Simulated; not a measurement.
# Rb2PbCl6, PBE: a self-consistent calculation at fixed positions

Program: an electronic-structure code (development build), plane waves with its own PAW datasets. The cell is a slab in vacuum. It was generated, and needn't be a real material.

## Input

Lengths are in Å, energies in eV and positions fractional. Keys for the starting density, mixing and convergence are left out.

```yaml
crystal:
  lattice:
    - [7.000359, 0.0, 0.0]
    - [3.680567, -6.098349, 0.0]
    - [0.0, 0.0, 21.37851662]
  atoms:
    - { symbol: Rb, position: [0.297098, 0.291802, 0.39759541] }
    - { symbol: Rb, position: [0.976705, 0.949439, 0.53871048] }
    - { symbol: Pb, position: [0.295721, 0.295476, 0.60240459] }
    - { symbol: Cl, position: [0.471967, 0.437022, 0.53976432] }
    - { symbol: Cl, position: [0.278308, 0.814931, 0.40189064] }
    - { symbol: Cl, position: [0.82161, 0.782251, 0.40465512] }
    - { symbol: Cl, position: [0.984437, 0.444067, 0.5459008] }
    - { symbol: Cl, position: [0.797075, 0.29125, 0.40427075] }
    - { symbol: Cl, position: [0.469128, 0.968658, 0.54071592] }
kpoints:
  mp_grid: { grid: [3, 3, 1], shift: [0.5, 0.0, 0.0] }
magnetization:
  spin_polarized: false
scf:
  occupations: { method: fermi_dirac }
  lower_state_search: "off"
hamiltonian:
  pseudopotentials: { kind: paw }
  xc: pbe
efield:
  axis: 3
  dipole_correction: true
  amplitude: 0.071
basis:
  ecutwfc: 420
```

## Result

- Free energy: -24925.6196 eV per cell, -2769.5133 eV per atom (its zero depends on the PAW datasets)
- Energy extrapolated to zero smearing: -24925.4732 eV per cell
- Valence electrons: 74
- k-points at the start of the run: 5
- Spin: not polarised

Electrons near each atom are the smooth valence density's integral over a sphere (radii in Å: Rb 1.40, Pb 1.40, Cl 1.28). The spheres may overlap, only waves up to 11 Å⁻¹ are summed, and the values aren't ionic charges.

| Atom | Electrons |
|---|---|
| Rb 1 | 7.43 |
| Rb 2 | 7.44 |
| Pb 3 | 12.32 |
| Cl 4 | 6.26 |
| Cl 5 | 5.97 |
| Cl 6 | 5.99 |
| Cl 7 | 6.35 |
| Cl 8 | 5.98 |
| Cl 9 | 6.25 |

Long-wave Fourier components of the smooth valence density, as its integral over the cell times exp(-iG·r), in electrons:

| h k l | d, Å | Re | Im |
|---|---|---|---|
| 0 0 1 | 21.378 | -63.7 | -1.41 |
| 0 0 2 | 10.689 | 37.7 | 0.23 |
| 0 0 3 | 7.126 | -7.29 | 4.51 |
| 1 1 0 | 6.148 | -10.0 | 8.69 |
| 0 1 0 | 6.098 | -1.65 | -13.3 |
| 1 0 0 | 5.993 | -0.98 | -13.1 |
| 1 1 1 | 5.909 | 4.30 | -12.7 |
| 1 1 -1 | 5.909 | 11.1 | -1.55 |
| 0 1 1 | 5.864 | 7.13 | 8.61 |
| 0 1 -1 | 5.864 | -5.18 | 12.5 |
| 1 0 1 | 5.771 | 6.17 | 8.01 |
| 1 0 -1 | 5.771 | -5.08 | 12.5 |
| 0 0 4 | 5.345 | -15.7 | -11.5 |
| 1 1 2 | 5.330 | 3.39 | 11.8 |

This state isn't known to be the ground state.
